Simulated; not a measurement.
# LaSi2Ru2, a composed functional: a self-consistent calculation at fixed positions

Program: an electronic-structure code (development build), plane waves with its own PAW datasets. The cell is a slab in vacuum. It was generated, and needn't be a real material.

## Input

Lengths are in Å, energies in eV and positions fractional. Keys for the starting density, mixing and convergence are left out.

```yaml
crystal:
  lattice:
    - [4.361977, 0.0, 0.0]
    - [-0.00244, -4.366471, 0.0]
    - [0.0, 0.0, 20.95371742]
  atoms:
    - { symbol: La, position: [0.308407, 0.328889, 0.5318763] }
    - { symbol: Si, position: [0.809766, 0.792869, 0.59434406] }
    - { symbol: Si, position: [0.793206, 0.768264, 0.48511873] }
    - { symbol: Ru, position: [0.3181, 0.727637, 0.43425898] }
    - { symbol: Ru, position: [0.758039, 0.278959, 0.40565594] }
kpoints:
  mp_grid: { grid: [4, 4, 1], shift: [0.0, 0.0, 0.0] }
magnetization:
  spin_polarized: false
scf:
  occupations: { method: fermi_dirac }
  lower_state_search: "off"
hamiltonian:
  pseudopotentials: { kind: paw }
  xc: { exchange: { pbe: 0.89, rpbe: 0.11 }, correlation: lyp }
efield:
  axis: 3
  dipole_correction: true
  amplitude: 0.263
basis:
  ecutwfc: 420
```

## Result

- Free energy: -19270.6206 eV per cell, -3854.1241 eV per atom (its zero depends on the PAW datasets)
- Energy extrapolated to zero smearing: -19270.4778 eV per cell
- Valence electrons: 51
- k-points at the start of the run: 10
- Spin: not polarised

Electrons near each atom are the smooth valence density's integral over a sphere (radii in Å: La 1.40, Si 1.40, Ru 1.40). The spheres may overlap, only waves up to 11 Å⁻¹ are summed, and the values aren't ionic charges.

| Atom | Electrons |
|---|---|
| La 1 | 8.29 |
| Si 2 | 3.10 |
| Si 3 | 3.69 |
| Ru 4 | 15.11 |
| Ru 5 | 14.70 |

Long-wave Fourier components of the smooth valence density, as its integral over the cell times exp(-iG·r), in electrons:

| h k l | d, Å | Re | Im |
|---|---|---|---|
| 0 0 1 | 20.954 | -45.2 | -11.3 |
| 0 0 2 | 10.477 | 30.1 | 18.9 |
| 0 0 3 | 6.985 | -11.5 | -20.6 |
| 0 0 4 | 5.238 | -4.63 | 16.5 |
| 0 1 0 | 4.367 | -6.30 | -1.19 |
| 1 0 0 | 4.362 | -5.50 | -0.78 |
| 0 1 1 | 4.275 | 4.01 | 2.09 |
| 0 1 -1 | 4.275 | 7.45 | -1.23 |
| 1 0 1 | 4.270 | 7.74 | 3.84 |
| 1 0 -1 | 4.270 | 2.68 | 0.46 |
| 0 0 5 | 4.191 | 14.3 | -8.34 |
| 0 1 2 | 4.030 | -2.65 | -1.18 |
| 0 1 -2 | 4.030 | -5.78 | 4.04 |
| 1 0 2 | 4.027 | -8.11 | -8.32 |

This state isn't known to be the ground state.
